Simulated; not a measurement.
# Ce3Pd3Mg3, PBE: a self-consistent calculation at fixed positions

Program: an electronic-structure code (development build), plane waves with its own PAW datasets. The cell is a slab in vacuum. It was generated, and needn't be a real material.

## Input

Lengths are in Å, energies in eV and positions fractional. Keys for the starting density, mixing and convergence are left out.

```yaml
crystal:
  lattice:
    - [8.39232, 0.0, 0.0]
    - [-3.964228, 6.506986, 0.0]
    - [0.0, 0.0, 14.604738]
  atoms:
    - { symbol: Ce, position: [0.385045, 0.384584, 0.213336] }
    - { symbol: Ce, position: [0.026948, 0.573535, 0.219985] }
    - { symbol: Ce, position: [0.547184, 0.956659, 0.223404] }
    - { symbol: Pd, position: [0.995357, 0.965117, 0.228156] }
    - { symbol: Mg, position: [0.714862, 0.737638, 0.082394] }
    - { symbol: Mg, position: [0.994817, 0.186552, 0.079846] }
    - { symbol: Mg, position: [0.270588, 0.022106, 0.049064] }
    - { symbol: Pd, position: [0.340523, 0.695255, 0.079021] }
    - { symbol: Pd, position: [0.668721, 0.318383, 0.075716] }
kpoints:
  mp_grid: { grid: [3, 3, 1], shift: [0.0, 0.5, 0.0] }
magnetization:
  spin_polarized: false
scf:
  occupations: { method: fermi_dirac }
  lower_state_search: "off"
hamiltonian:
  pseudopotentials: { kind: paw }
  xc: pbe
basis:
  ecutwfc: 420
```

## Result

- Free energy: -46413.1988 eV per cell, -5157.0221 eV per atom (its zero depends on the PAW datasets)
- Energy extrapolated to zero smearing: -46412.6050 eV per cell
- Valence electrons: 120
- k-points at the start of the run: 5
- Spin: not polarised

Electrons near each atom are the smooth valence density's integral over a sphere (radii in Å: Ce 1.40, Pd 1.40, Mg 1.40). The spheres may overlap, only waves up to 11 Å⁻¹ are summed, and the values aren't ionic charges.

| Atom | Electrons |
|---|---|
| Ce 1 | 9.25 |
| Ce 2 | 9.23 |
| Ce 3 | 9.28 |
| Pd 4 | 17.09 |
| Mg 5 | 8.81 |
| Mg 6 | 8.82 |
| Mg 7 | 8.77 |
| Pd 8 | 17.16 |
| Pd 9 | 17.05 |

Long-wave Fourier components of the smooth valence density, as the integral over the cell of the density times exp(-iG·r), in electrons:

| h k l | d, Å | Re | Im |
|---|---|---|---|
| 0 0 1 | 14.605 | 66.9 | -80.1 |
| 0 0 2 | 7.302 | -7.67 | -64.8 |
| 1 0 0 | 7.167 | -1.56 | -4.17 |
| 1 -1 0 | 6.938 | 1.09 | -0.24 |
| 0 1 0 | 6.507 | 9.01 | 4.03 |
| 1 0 1 | 6.434 | -11.8 | -5.98 |
| 1 0 -1 | 6.434 | -6.31 | 3.56 |
| 1 -1 1 | 6.267 | -4.15 | -5.90 |
| 1 -1 -1 | 6.267 | -6.77 | 4.85 |
| 0 1 1 | 5.944 | 5.09 | -8.22 |
| 0 1 -1 | 5.944 | -4.18 | 7.93 |
| 1 0 2 | 5.115 | -15.1 | 8.18 |
| 1 0 -2 | 5.115 | -16.2 | -4.72 |
| 1 -1 2 | 5.030 | -9.85 | 1.08 |

This state isn't known to be the ground state. Spin polarisation was switched off, and a magnetic state may lie much lower.
